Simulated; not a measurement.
# Zr6In2, a composed functional: a self-consistent calculation at fixed positions

Program: an electronic-structure code (development build), plane waves with its own PAW datasets. The cell is a slab in vacuum. It was generated, and needn't be a real material.

## Input

Lengths are in Å, energies in eV and positions fractional. Keys for the starting density, mixing and convergence are left out.

```yaml
crystal:
  lattice:
    - [4.432986, 0.0, 0.0]
    - [-0.01632, 4.44201, 0.0]
    - [0.0, 0.0, 24.19743872]
  atoms:
    - { symbol: Zr, position: [0.005316, 0.52563, 0.36345894] }
    - { symbol: Zr, position: [0.96806, 0.483717, 0.55216658] }
    - { symbol: Zr, position: [0.580865, 0.00497, 0.35127685] }
    - { symbol: Zr, position: [0.503094, 0.02064, 0.5552644] }
    - { symbol: Zr, position: [0.487286, 0.520027, 0.47398975] }
    - { symbol: Zr, position: [0.488107, 0.555112, 0.64872315] }
    - { symbol: In, position: [0.974925, 0.938604, 0.4706524] }
    - { symbol: In, position: [0.952211, 0.987502, 0.64497689] }
kpoints:
  mp_grid: { grid: [4, 4, 1], shift: [0.0, 0.5, 0.0] }
magnetization:
  spin_polarized: false
scf:
  occupations: { method: fermi_dirac }
  lower_state_search: "off"
hamiltonian:
  pseudopotentials: { kind: paw }
  xc:
    exchange: { pbe: { weight: 1.0, kappa: 0.46, mu: 0.1992 } }
    correlation: lyp
efield:
  axis: 3
  dipole_correction: true
basis:
  ecutwfc: 420
```

## Result

- Free energy: -36101.9066 eV per cell, -4512.7383 eV per atom (its zero depends on the PAW datasets)
- Energy extrapolated to zero smearing: -36101.7112 eV per cell
- Valence electrons: 98
- k-points at the start of the run: 8
- Spin: not polarised

Electrons near each atom are the smooth valence density's integral over a sphere (radii in Å: Zr 1.40, In 1.40). The spheres may overlap, only waves up to 11 Å⁻¹ are summed, and the values aren't ionic charges.

| Atom | Electrons |
|---|---|
| Zr 1 | 9.96 |
| Zr 2 | 10.25 |
| Zr 3 | 9.93 |
| Zr 4 | 10.24 |
| Zr 5 | 10.16 |
| Zr 6 | 9.94 |
| In 7 | 11.75 |
| In 8 | 11.65 |

Long-wave Fourier components of the smooth valence density, as its integral over the cell times exp(-iG·r), in electrons:

| h k l | d, Å | Re | Im |
|---|---|---|---|
| 0 0 1 | 24.197 | -76.4 | 4.77 |
| 0 0 2 | 12.099 | 28.9 | -6.94 |
| 0 0 3 | 8.066 | 9.09 | 5.88 |
| 0 0 4 | 6.049 | -15.2 | -3.18 |
| 0 0 5 | 4.840 | -3.96 | 0.89 |
| 0 1 0 | 4.442 | 2.92 | 7.63 |
| 1 0 0 | 4.433 | 3.52 | 8.95 |
| 0 1 1 | 4.369 | -2.18 | -4.78 |
| 0 1 -1 | 4.369 | -1.05 | -6.78 |
| 1 0 1 | 4.360 | -2.38 | -6.57 |
| 1 0 -1 | 4.360 | -3.96 | -6.05 |
| 0 1 2 | 4.170 | -1.53 | -0.05 |
| 0 1 -2 | 4.170 | -0.52 | 3.65 |
| 1 0 2 | 4.162 | 1.46 | 1.80 |

This state isn't known to be the ground state.
